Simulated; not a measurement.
# O8Ni4H4, PBE +U: a self-consistent calculation at fixed positions

Program: an electronic-structure code (development build), plane waves with its own PAW datasets. The cell is a known structure type with other elements put in, at an estimated volume. It was generated, and needn't be a real material.

## Input

Lengths are in Å, energies in eV and positions fractional. Keys for the starting density, mixing and convergence are left out.

```yaml
crystal:
  lattice:
    - [4.61215236, -6.23938404, 0.0]
    - [1.53738379, -6.23938404, -3.863427]
    - [3.07476858, 0.0, -3.863427]
  atoms:
    - { symbol: O, position: [0.104, 0.748, 0.97] }
    - { symbol: O, position: [0.604, 0.248, 0.47] }
    - { symbol: O, position: [0.428, 0.72, 0.498] }
    - { symbol: O, position: [0.928, 0.22, 0.998] }
    - { symbol: O, position: [0.485, 0.927, 0.809] }
    - { symbol: O, position: [0.985, 0.427, 0.309] }
    - { symbol: O, position: [0.029, 0.559, 0.677] }
    - { symbol: O, position: [0.529, 0.059, 0.177] }
    - { symbol: Ni, position: [0.286, 0.358, 0.392] }
    - { symbol: Ni, position: [0.786, 0.858, 0.892] }
    - { symbol: Ni, position: [0.214, 0.142, 0.108] }
    - { symbol: Ni, position: [0.714, 0.642, 0.608] }
    - { symbol: H, position: [0.4675, 0.4865, 0.0555] }
    - { symbol: H, position: [0.9675, 0.9865, 0.5555] }
    - { symbol: H, position: [0.2405, 0.8055, 0.2365] }
    - { symbol: H, position: [0.7405, 0.3055, 0.7365] }
kpoints:
  mp_grid: { grid: [4, 4, 4], shift: [0.0, 0.0, 0.0] }
magnetization:
  spin_polarized: true
scf:
  occupations: { method: cold, width: 0.2161 }
hamiltonian:
  pseudopotentials: { kind: paw }
  xc: pbe
  hubbard:
    projectors: all-electron-ortho-atomic
    sites: [{ species: Ni, l: d, u_eff: 4.99 }]
basis:
  ecutwfc: 420
```

## Result

- Free energy: -27933.1100 eV per cell, -1745.8194 eV per atom (its zero depends on the PAW datasets)
- Energy extrapolated to zero smearing: -27933.1027 eV per cell
- Valence electrons: 124
- k-points at the start of the run: 24
- Spin: collinear
- Total spin moment of the cell: about 3.9 μB

Electrons near each atom are the smooth valence density's integral over a sphere (radii in Å: O 0.95, Ni 1.38, H 0.66). The spheres may overlap, only waves up to 11 Å⁻¹ are summed, and the values aren't ionic charges. The spin moments are the program's own, from other spheres that don't overlap.

| Atom | Electrons | Spin moment, μB |
|---|---|---|
| O 1 | 5.43 | -0.28 |
| O 2 | 5.43 | -0.28 |
| O 3 | 5.43 | -0.28 |
| O 4 | 5.43 | -0.28 |
| O 5 | 5.59 | -0.20 |
| O 6 | 5.59 | -0.20 |
| O 7 | 5.59 | -0.20 |
| O 8 | 5.59 | -0.20 |
| Ni 9 | 17.90 | 1.35 |
| Ni 10 | 17.90 | 1.35 |
| Ni 11 | 17.90 | 1.35 |
| Ni 12 | 17.90 | 1.35 |
| H 13 | 0.36 | 0.08 |
| H 14 | 0.36 | 0.08 |
| H 15 | 0.36 | 0.08 |
| H 16 | 0.36 | 0.08 |

Long-wave Fourier components of the smooth valence density, as its integral over the cell times exp(-iG·r), in electrons:

| h k l | d, Å | Re | Im |
|---|---|---|---|
| 1 1 0 | 6.239 | -43.5 | 0.00 |
| 1 2 1 | 3.285 | -48.6 | -2.70 |
| 1 0 -1 | 3.285 | 48.6 | -2.70 |
| 2 2 0 | 3.120 | -8.32 | 0.00 |
| 1 0 1 | 2.986 | -14.1 | 0.00 |
| 2 1 1 | 2.986 | -14.1 | 0.00 |
| 0 1 -1 | 2.473 | 59.9 | 0.00 |
| 3 2 1 | 2.473 | 59.9 | 0.00 |
| 2 3 1 | 2.427 | 19.2 | -4.76 |
| 2 1 -1 | 2.427 | -19.2 | -4.76 |
| 1 1 2 | 2.362 | -22.3 | 2.31 |
| 1 -1 0 | 2.362 | 22.3 | 2.31 |
| 2 0 0 | 2.362 | -22.3 | -2.31 |
| 2 2 2 | 2.362 | 22.3 | -2.31 |

This state isn't known to be the ground state.
